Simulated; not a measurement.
# Ca2Cu2F8, PBE +U: a self-consistent calculation at fixed positions

Program: an electronic-structure code (development build), plane waves with its own PAW datasets. The cell is disordered. It was generated, and needn't be a real material.

## Input

Lengths are in Å, energies in eV and positions fractional. Keys for the starting density, mixing and convergence are left out.

```yaml
crystal:
  lattice:
    - [5.790509, 0.586226, -0.507492]
    - [-0.201925, 4.342631, -3.66387]
    - [0.593318, 1.526296, 5.270068]
  atoms:
    - { symbol: Ca, position: [0.679772, 0.512692, 0.801344] }
    - { symbol: Ca, position: [0.494372, 0.206183, 0.182746] }
    - { symbol: Cu, position: [0.012898, 0.098689, 0.985566], spin: 1.0 }
    - { symbol: Cu, position: [0.376671, 0.974312, 0.586502], spin: -1.0 }
    - { symbol: F, position: [0.231077, 0.508798, 0.840583] }
    - { symbol: F, position: [0.053793, 0.360103, 0.449028] }
    - { symbol: F, position: [0.19597, 0.638894, 0.59944] }
    - { symbol: F, position: [0.884995, 0.762358, 0.384204] }
    - { symbol: F, position: [0.006748, 0.740231, 0.072072] }
    - { symbol: F, position: [0.034272, 0.038295, 0.416352] }
    - { symbol: F, position: [0.135606, 0.500028, 0.160112] }
    - { symbol: F, position: [0.736989, 0.921015, 0.713178] }
kpoints:
  mp_grid: { grid: [3, 4, 4], shift: [0.0, 0.0, 0.0] }
magnetization:
  spin_polarized: true
scf:
  occupations: { method: tetrahedron }
  lower_state_search: "off"
hamiltonian:
  pseudopotentials: { kind: paw }
  xc: pbe
  hubbard:
    projectors: all-electron-ortho-atomic
    sites: [{ l: d, u_eff: 2.29, site: 2 }, { l: d, u_eff: 2.29, site: 3 }]
basis:
  ecutwfc: 420
```

## Result

- Free energy: -23331.9223 eV per cell, -1944.3269 eV per atom (its zero depends on the PAW datasets)
- Valence electrons: 114
- k-points at the start of the run: 26
- Spin: collinear
- Total spin moment of the cell: about 0.3 μB

Electrons near each atom are the smooth valence density's integral over a sphere (radii in Å: Ca 1.40, Cu 1.40, F 0.96). The spheres may overlap, only waves up to 11 Å⁻¹ are summed, and the values aren't ionic charges. The spin moments are the program's own, from other spheres that don't overlap.

| Atom | Electrons | Spin moment, μB |
|---|---|---|
| Ca 1 | 8.24 | -0.01 |
| Ca 2 | 8.33 | -0.02 |
| Cu 3 | 18.09 | 0.00 |
| Cu 4 | 18.10 | -0.01 |
| F 5 | 6.59 | -0.36 |
| F 6 | 6.61 | 0.24 |
| F 7 | 6.61 | -0.19 |
| F 8 | 6.57 | 0.42 |
| F 9 | 6.66 | 0.22 |
| F 10 | 6.58 | 0.33 |
| F 11 | 6.63 | -0.28 |
| F 12 | 6.63 | 0.05 |

Long-wave Fourier components of the smooth valence density, as its integral over the cell times exp(-iG·r), in electrons:

| h k l | d, Å | Re | Im |
|---|---|---|---|
| 1 0 0 | 5.785 | 24.5 | -17.4 |
| 0 1 0 | 5.147 | 16.2 | 0.76 |
| 0 0 1 | 5.013 | -2.64 | 8.41 |
| 0 1 -1 | 4.697 | -0.15 | -14.6 |
| 1 1 0 | 4.120 | -5.28 | 2.98 |
| 1 0 1 | 3.992 | 14.6 | -6.15 |
| 1 1 -1 | 3.691 | 5.57 | 5.52 |
| 1 -1 0 | 3.619 | 1.79 | 0.85 |
| 1 0 -1 | 3.614 | 14.3 | 20.7 |
| 1 -1 1 | 3.603 | 11.8 | 2.02 |
| 0 1 1 | 3.018 | -14.6 | -7.57 |
| 2 0 0 | 2.893 | 15.9 | -2.91 |
| 1 1 1 | 2.840 | 28.0 | 10.2 |
| 0 2 -1 | 2.813 | -2.43 | -41.8 |

This state isn't known to be the ground state.
